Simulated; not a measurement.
# Pt2CdSr2, a composed functional: a self-consistent calculation at fixed positions

Program: an electronic-structure code (development build), plane waves with its own PAW datasets. The cell is strained, with displaced atoms. It was generated, and needn't be a real material.

## Input

Lengths are in Å, energies in eV and positions fractional. Keys for the starting density, mixing and convergence are left out.

```yaml
crystal:
  lattice:
    - [-2.367775, 2.942553, 4.559233]
    - [4.613702, -0.13687, 0.027947]
    - [2.189615, 2.747834, -4.521862]
  atoms:
    - { symbol: Pt, position: [0.725172, 0.535651, 0.769399] }
    - { symbol: Pt, position: [0.288691, 0.470157, 0.301137] }
    - { symbol: Cd, position: [0.971618, 0.929859, 0.048933] }
    - { symbol: Sr, position: [0.669145, 0.185724, 0.229267] }
    - { symbol: Sr, position: [0.297909, 0.852622, 0.6833] }
kpoints:
  mp_grid: { grid: [4, 4, 4], shift: [0.0, 0.0, 0.0] }
magnetization:
  spin_polarized: false
scf:
  occupations: { method: tetrahedron }
  lower_state_search: "off"
hamiltonian:
  pseudopotentials: { kind: paw }
  xc: { exchange: r2scan, correlation: pbe }
basis:
  ecutwfc: 500
```

## Result

- Free energy: -40448.8456 eV per cell, -8089.7691 eV per atom (its zero depends on the PAW datasets)
- Valence electrons: 76
- k-points at the start of the run: 36
- Spin: not polarised

Electrons near each atom are the smooth valence density's integral over a sphere (radii in Å: Pt 1.40, Cd 1.40, Sr 1.40). The spheres may overlap, only waves up to 11 Å⁻¹ are summed, and the values aren't ionic charges.

| Atom | Electrons |
|---|---|
| Pt 1 | 17.24 |
| Pt 2 | 17.06 |
| Cd 3 | 19.08 |
| Sr 4 | 8.19 |
| Sr 5 | 8.13 |

Long-wave Fourier components of the smooth valence density, as its integral over the cell times exp(-iG·r), in electrons:

| h k l | d, Å | Re | Im |
|---|---|---|---|
| 1 0 0 | 4.850 | 5.24 | 2.71 |
| 0 0 1 | 4.792 | 11.3 | -5.04 |
| 1 0 -1 | 4.554 | 31.6 | 14.9 |
| 0 1 0 | 4.132 | -6.32 | 6.53 |
| 1 -1 -1 | 4.090 | -9.38 | -4.37 |
| 1 -1 0 | 3.690 | 13.7 | -6.70 |
| 0 1 1 | 3.476 | 1.99 | 1.00 |
| 0 1 -1 | 2.869 | 22.0 | 7.56 |
| 2 -1 -1 | 2.865 | 30.6 | 4.89 |
| 1 0 1 | 2.841 | 1.56 | 6.66 |
| 1 1 0 | 2.787 | 15.3 | 7.33 |
| 1 -1 -2 | 2.740 | 15.8 | 0.11 |
| 2 0 -1 | 2.693 | 10.6 | 6.45 |
| 1 0 -2 | 2.663 | 13.3 | 6.64 |

This state isn't known to be the ground state.
